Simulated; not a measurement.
# Pb2Ca2N2, PBE with spin-orbit coupling: a self-consistent calculation at fixed positions

Program: an electronic-structure code (development build), plane waves with its own PAW datasets. The cell is a known structure type with other elements put in, at an estimated volume. It was generated, and needn't be a real material.

## Input

Lengths are in Å, energies in eV and positions fractional. Keys for the starting density, mixing and convergence are left out.

```yaml
crystal:
  lattice:
    - [3.895365, 0.0, 0.0]
    - [0.0, 3.895365, 0.0]
    - [0.0, 0.0, 8.246826]
  atoms:
    - { symbol: Pb, position: [0.0, 0.5, 0.0839] }
    - { symbol: Pb, position: [0.5, 0.0, 0.9161] }
    - { symbol: Ca, position: [0.0, 0.5, 0.6503] }
    - { symbol: Ca, position: [0.5, 0.0, 0.3497] }
    - { symbol: "N", position: [0.0, 0.5, 0.33] }
    - { symbol: "N", position: [0.5, 0.0, 0.67] }
kpoints:
  mp_grid: { grid: [5, 5, 3], shift: [0.5, 0.5, 0.0] }
magnetization:
  noncollinear: true
  spin_orbit: true
scf:
  occupations: { method: fermi_dirac }
hamiltonian:
  pseudopotentials: { kind: paw_fr }
  xc: pbe
total_charge: 2
basis:
  ecutwfc: 420
```

## Result

- Free energy: -28311.6403 eV per cell, -4718.6067 eV per atom (its zero depends on the PAW datasets)
- Energy extrapolated to zero smearing: -28311.6141 eV per cell
- Valence electrons: 56
- k-points at the start of the run: 12
- Spin: spinor wavefunctions, with every site's spin moment under 0.01 μB

Electrons near each atom are the smooth valence density's integral over a sphere (radii in Å: Pb 1.40, Ca 1.40, N 1.02). The spheres may overlap, only waves up to 11 Å⁻¹ are summed, and the values aren't ionic charges.

| Atom | Electrons |
|---|---|
| Pb 1 | 12.13 |
| Pb 2 | 12.13 |
| Ca 3 | 8.25 |
| Ca 4 | 8.25 |
| N 5 | 4.58 |
| N 6 | 4.58 |

Long-wave Fourier components of the smooth valence density, as its integral over the cell times exp(-iG·r), in electrons:

| h k l | d, Å | Re | Im |
|---|---|---|---|
| 0 0 1 | 8.247 | 6.63 | 0.00 |
| 0 0 2 | 4.123 | 0.78 | 0.00 |
| 0 1 1 | 3.522 | 0.00 | 5.20 |
| 0 1 -1 | 3.522 | 0.00 | -5.20 |
| 1 0 1 | 3.522 | 0.00 | -5.20 |
| 1 0 -1 | 3.522 | 0.00 | 5.20 |
| 0 1 2 | 2.832 | 0.00 | 16.8 |
| 0 1 -2 | 2.832 | 0.00 | -16.8 |
| 1 0 2 | 2.832 | 0.00 | -16.8 |
| 1 0 -2 | 2.832 | 0.00 | 16.8 |
| 1 1 0 | 2.754 | -30.3 | 0.00 |
| 1 -1 0 | 2.754 | -30.3 | 0.00 |
| 0 0 3 | 2.749 | 16.6 | 0.00 |
| 1 1 1 | 2.613 | -2.45 | 0.00 |

This state isn't known to be the ground state.
